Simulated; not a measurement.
# O8B4S2La2, r2SCAN: a self-consistent calculation at fixed positions

Program: an electronic-structure code (development build), plane waves with its own PAW datasets. The cell is a known structure type with other elements put in, at an estimated volume, with no exact symmetry. It was generated, and needn't be a real material.

## Input

Lengths are in Å, energies in eV and positions fractional. Keys for the starting density, mixing and convergence are left out.

```yaml
crystal:
  lattice:
    - [4.21002346, 0.06470154, 0.00654676]
    - [2.11837489, 6.26767064, -0.00966891]
    - [0.13843522, 1.12433323, 8.03828596]
  atoms:
    - { symbol: O, position: [0.53962, 0.637131, 0.189303] }
    - { symbol: O, position: [0.506853, 0.362821, 0.814102] }
    - { symbol: B, position: [0.440015, 0.428219, 0.162828] }
    - { symbol: B, position: [0.492296, 0.591184, 0.797245] }
    - { symbol: O, position: [0.65262, 0.225863, 0.213484] }
    - { symbol: O, position: [0.3638, 0.777925, 0.80074] }
    - { symbol: B, position: [0.848893, 0.641344, 0.154393] }
    - { symbol: B, position: [0.171993, 0.359089, 0.853051] }
    - { symbol: O, position: [0.113838, 0.464094, 0.167926] }
    - { symbol: O, position: [0.875747, 0.539931, 0.804064] }
    - { symbol: O, position: [0.835999, 0.872238, 0.086332] }
    - { symbol: O, position: [0.16947, 0.157479, 0.922989] }
    - { symbol: S, position: [0.86553, 0.806537, 0.460125] }
    - { symbol: S, position: [0.108443, 0.190474, 0.538901] }
    - { symbol: La, position: [0.22059, 0.023625, 0.230513] }
    - { symbol: La, position: [0.782009, 0.986293, 0.75571] }
kpoints:
  mp_grid: { grid: [5, 3, 3], shift: [0.0, 0.0, 0.5] }
magnetization:
  spin_polarized: false
scf:
  occupations: { method: gaussian, width: 0.0282 }
  lower_state_search: "off"
hamiltonian:
  pseudopotentials: { kind: paw }
  xc: r2scan
basis:
  ecutwfc: 500
```

## Result

- Free energy: -19531.6500 eV per cell, -1220.7281 eV per atom (its zero depends on the PAW datasets)
- Energy extrapolated to zero smearing: -19531.6477 eV per cell
- Valence electrons: 94
- k-points at the start of the run: 23
- Spin: not polarised

Electrons near each atom are the smooth valence density's integral over a sphere (radii in Å: O 0.95, B 1.15, S 1.32, La 1.40). The spheres may overlap, only waves up to 11 Å⁻¹ are summed, and the values aren't ionic charges.

| Atom | Electrons |
|---|---|
| O 1 | 5.98 |
| O 2 | 5.96 |
| B 3 | 4.95 |
| B 4 | 5.43 |
| O 5 | 5.92 |
| O 6 | 6.10 |
| B 7 | 5.22 |
| B 8 | 4.85 |
| O 9 | 6.19 |
| O 10 | 5.95 |
| O 11 | 5.75 |
| O 12 | 5.87 |
| S 13 | 5.15 |
| S 14 | 5.18 |
| La 15 | 8.17 |
| La 16 | 8.16 |

Long-wave Fourier components of the smooth valence density, as its integral over the cell times exp(-iG·r), in electrons:

| h k l | d, Å | Re | Im |
|---|---|---|---|
| 0 0 1 | 8.040 | 18.6 | 0.16 |
| 0 1 0 | 6.176 | 3.79 | -0.80 |
| 0 1 1 | 5.256 | -5.43 | -1.55 |
| 0 1 -1 | 4.604 | -5.25 | 0.05 |
| 0 0 2 | 4.020 | -25.5 | -1.98 |
| 1 1 0 | 4.002 | -2.69 | -0.84 |
| 1 0 0 | 3.966 | 2.55 | 1.69 |
| 1 1 1 | 3.675 | -0.13 | 0.90 |
| 0 1 2 | 3.601 | 9.94 | -1.05 |
| 1 0 -1 | 3.595 | -2.00 | -0.90 |
| 1 0 1 | 3.521 | -3.32 | -2.14 |
| 1 1 -1 | 3.498 | -2.39 | -0.72 |
| 0 1 -2 | 3.177 | 3.90 | -0.74 |
| 0 2 0 | 3.088 | 0.60 | -0.38 |

This state isn't known to be the ground state.
